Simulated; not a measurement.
# In4As4Ca2, r2SCAN: a self-consistent calculation at fixed positions

Program: an electronic-structure code (development build), plane waves with its own PAW datasets. The cell matches entry 7707644 of the Crystallography Open Database, at 1.016 times its volume per atom.

## Input

Lengths are in Å, energies in eV and positions fractional. Keys for the starting density, mixing and convergence are left out.

```yaml
crystal:
  lattice:
    - [4.16955, 0.0, 0.0]
    - [-2.084775, 3.61094, 0.0]
    - [0.0, 0.0, 17.817233]
  atoms:
    - { symbol: In, position: [0.33333, 0.66667, 0.17198] }
    - { symbol: In, position: [0.66667, 0.33333, 0.67198] }
    - { symbol: In, position: [0.33333, 0.66667, 0.32802] }
    - { symbol: In, position: [0.66667, 0.33333, 0.82802] }
    - { symbol: As, position: [0.33333, 0.66667, 0.60362] }
    - { symbol: As, position: [0.66667, 0.33333, 0.10362] }
    - { symbol: As, position: [0.33333, 0.66667, 0.89638] }
    - { symbol: As, position: [0.66667, 0.33333, 0.39638] }
    - { symbol: Ca, position: [0.0, 0.0, 0.0] }
    - { symbol: Ca, position: [0.0, 0.0, 0.5] }
kpoints:
  mp_grid: { grid: [5, 5, 1], shift: [0.0, 0.0, 0.5] }
magnetization:
  spin_polarized: false
scf:
  occupations: { method: fermi_dirac }
  lower_state_search: "off"
hamiltonian:
  pseudopotentials: { kind: paw }
  xc: r2scan
basis:
  ecutwfc: 500
```

## Result

- Free energy: -45556.7213 eV per cell, -4555.6721 eV per atom (its zero depends on the PAW datasets)
- Energy extrapolated to zero smearing: -45556.7212 eV per cell
- Valence electrons: 132
- k-points at the start of the run: 5
- Spin: not polarised

Electrons near each atom are the smooth valence density's integral over a sphere (radii in Å: In 1.40, As 1.40, Ca 1.40). The spheres may overlap, only waves up to 11 Å⁻¹ are summed, and the values aren't ionic charges.

| Atom | Electrons |
|---|---|
| In 1 | 11.47 |
| In 2 | 11.47 |
| In 3 | 11.47 |
| In 4 | 11.47 |
| As 5 | 14.21 |
| As 6 | 14.21 |
| As 7 | 14.21 |
| As 8 | 14.21 |
| Ca 9 | 8.39 |
| Ca 10 | 8.39 |

Long-wave Fourier components of the smooth valence density, as its integral over the cell times exp(-iG·r), in electrons:

| h k l | d, Å | Re | Im |
|---|---|---|---|
| 0 0 2 | 8.909 | 6.52 | 0.00 |
| 0 0 4 | 4.454 | -42.8 | 0.00 |
| 0 1 0 | 3.611 | -27.4 | 0.00 |
| 1 0 0 | 3.611 | -27.4 | 0.00 |
| 1 -1 0 | 3.611 | -27.4 | 0.00 |
| 0 1 1 | 3.539 | 2.77 | 0.00 |
| 0 1 -1 | 3.539 | -2.77 | 0.00 |
| 1 0 1 | 3.539 | -2.77 | 0.00 |
| 1 0 -1 | 3.539 | 2.77 | 0.00 |
| 1 -1 1 | 3.539 | 2.77 | 0.00 |
| 1 -1 -1 | 3.539 | -2.77 | 0.00 |
| 0 1 2 | 3.346 | 15.6 | 0.00 |
| 0 1 -2 | 3.346 | 15.6 | 0.00 |
| 1 0 2 | 3.346 | 15.6 | 0.00 |

This state isn't known to be the ground state.
